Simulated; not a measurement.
# Pd4Cl8, PBE: a self-consistent calculation at fixed positions

Program: an electronic-structure code (development build), plane waves with its own PAW datasets. The cell is strained, with displaced atoms. It was generated, and needn't be a real material.

## Input

Lengths are in Å, energies in eV and positions fractional. Keys for the starting density, mixing and convergence are left out.

```yaml
crystal:
  lattice:
    - [3.779961, -0.007068, 0.000382]
    - [-0.012392, 6.66453, -0.012464]
    - [0.001104, -0.020525, 11.017347]
  atoms:
    - { symbol: Pd, position: [0.010759, 0.230428, 0.010974] }
    - { symbol: Pd, position: [0.014855, 0.749098, 0.004379] }
    - { symbol: Pd, position: [0.516614, 0.98716, 0.506669] }
    - { symbol: Pd, position: [0.524823, 0.497705, 0.498059] }
    - { symbol: Cl, position: [0.185699, 0.989334, 0.13579] }
    - { symbol: Cl, position: [0.219859, 0.516935, 0.127338] }
    - { symbol: Cl, position: [0.310525, 0.248931, 0.626655] }
    - { symbol: Cl, position: [0.354142, 0.751619, 0.632627] }
    - { symbol: Cl, position: [0.664558, 0.261197, 0.384023] }
    - { symbol: Cl, position: [0.649506, 0.760466, 0.355591] }
    - { symbol: Cl, position: [0.791386, 0.991475, 0.872368] }
    - { symbol: Cl, position: [0.832456, 0.495495, 0.875318] }
kpoints:
  mp_grid: { grid: [5, 3, 2], shift: [0.5, 0.0, 0.0] }
magnetization:
  spin_polarized: false
scf:
  occupations: { method: fermi_dirac }
  lower_state_search: "off"
hamiltonian:
  pseudopotentials: { kind: paw }
  xc: pbe
basis:
  ecutwfc: 420
```

## Result

- Free energy: -36531.8265 eV per cell, -3044.3189 eV per atom (its zero depends on the PAW datasets)
- Energy extrapolated to zero smearing: -36531.8142 eV per cell
- Valence electrons: 128
- k-points at the start of the run: 16
- Spin: not polarised

Electrons near each atom are the smooth valence density's integral over a sphere (radii in Å: Pd 1.40, Cl 1.28). The spheres may overlap, only waves up to 11 Å⁻¹ are summed, and the values aren't ionic charges.

| Atom | Electrons |
|---|---|
| Pd 1 | 17.32 |
| Pd 2 | 17.53 |
| Pd 3 | 17.50 |
| Pd 4 | 17.56 |
| Cl 5 | 6.34 |
| Cl 6 | 6.28 |
| Cl 7 | 6.24 |
| Cl 8 | 6.33 |
| Cl 9 | 6.43 |
| Cl 10 | 6.23 |
| Cl 11 | 6.23 |
| Cl 12 | 6.22 |

Long-wave Fourier components of the smooth valence density, as its integral over the cell times exp(-iG·r), in electrons:

| h k l | d, Å | Re | Im |
|---|---|---|---|
| 0 0 1 | 11.017 | 0.14 | -1.44 |
| 0 1 0 | 6.665 | 1.93 | 2.42 |
| 0 1 -1 | 5.712 | 1.10 | 0.17 |
| 0 1 1 | 5.693 | 2.08 | 1.40 |
| 0 0 2 | 5.509 | 59.5 | -3.99 |
| 0 1 -2 | 4.254 | 1.00 | 0.86 |
| 0 1 2 | 4.238 | 0.51 | -2.89 |
| 1 0 0 | 3.780 | -3.13 | 0.77 |
| 0 0 3 | 3.672 | -0.20 | -1.71 |
| 1 0 1 | 3.576 | 60.2 | -6.09 |
| 1 0 -1 | 3.575 | 62.5 | -4.39 |
| 0 2 0 | 3.332 | 0.13 | 0.65 |
| 1 -1 0 | 3.293 | 0.77 | 1.55 |
| 1 1 0 | 3.283 | 1.69 | -1.98 |

This state isn't known to be the ground state.
